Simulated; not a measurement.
# VCl2, a composed functional: a self-consistent calculation at fixed positions

Program: an electronic-structure code (development build), plane waves with its own PAW datasets. The cell is a known structure type with other elements put in, at an estimated volume. It was generated, and needn't be a real material.

## Input

Lengths are in Å, energies in eV and positions fractional. Keys for the starting density, mixing and convergence are left out.

```yaml
crystal:
  lattice:
    - [3.49007983, 0.0, 0.0]
    - [-1.74503991, 3.02250123, 0.0]
    - [0.0, -2.0149972, 5.81178877]
  atoms:
    - { symbol: V, position: [0.0, 0.0, 0.0], spin: 2.0 }
    - { symbol: Cl, position: [0.2551, 0.5102, 0.7653] }
    - { symbol: Cl, position: [0.7449, 0.4898, 0.2347] }
kpoints:
  mp_grid: { grid: [6, 6, 3], shift: [0, 0, 0] }
magnetization:
  spin_polarized: true
scf:
  occupations: { method: fermi_dirac }
hamiltonian:
  pseudopotentials: { kind: paw }
  xc:
    exchange: pbe
    correlation: pbe
    exx: { coeff: 0.421, omega: 0.116 }
basis:
  ecutwfc: 420
```

## Result

- Free energy: -5078.0164 eV per cell, -1692.6721 eV per atom (its zero depends on the PAW datasets)
- Energy extrapolated to zero smearing: -5078.0164 eV per cell
- Valence electrons: 27
- k-points at the start of the run: 34
- Spin: collinear
- Total spin moment of the cell: about 3.0 μB

Electrons near each atom are the smooth valence density's integral over a sphere (radii in Å: V 1.40, Cl 1.28). The spheres may overlap, only waves up to 11 Å⁻¹ are summed, and the values aren't ionic charges. The spin moments are the program's own, from other spheres that don't overlap.

| Atom | Electrons | Spin moment, μB |
|---|---|---|
| V 1 | 12.13 | 2.50 |
| Cl 2 | 6.37 | 0.01 |
| Cl 3 | 6.37 | 0.01 |

Long-wave Fourier components of the smooth valence density, as the integral over the cell of the density times exp(-iG·r), in electrons:

| h k l | d, Å | Re | Im |
|---|---|---|---|
| 0 0 1 | 5.812 | 12.3 | 0.00 |
| 0 1 -1 | 2.978 | 8.09 | 0.00 |
| 1 0 0 | 2.978 | 8.09 | 0.00 |
| 1 -1 0 | 2.978 | 8.09 | 0.00 |
| 0 0 2 | 2.906 | 1.67 | 0.00 |
| 0 1 0 | 2.856 | 1.55 | 0.00 |
| 1 0 -1 | 2.856 | 1.55 | 0.00 |
| 1 -1 1 | 2.856 | 1.55 | 0.00 |
| 1 -1 -1 | 2.484 | 12.3 | 0.00 |
| 0 1 -2 | 2.484 | 12.3 | 0.00 |
| 1 0 1 | 2.484 | 12.3 | 0.00 |
| 0 1 1 | 2.284 | 5.95 | 0.00 |
| 1 0 -2 | 2.284 | 5.95 | 0.00 |
| 1 -1 2 | 2.284 | 5.95 | 0.00 |

This state isn't known to be the ground state.
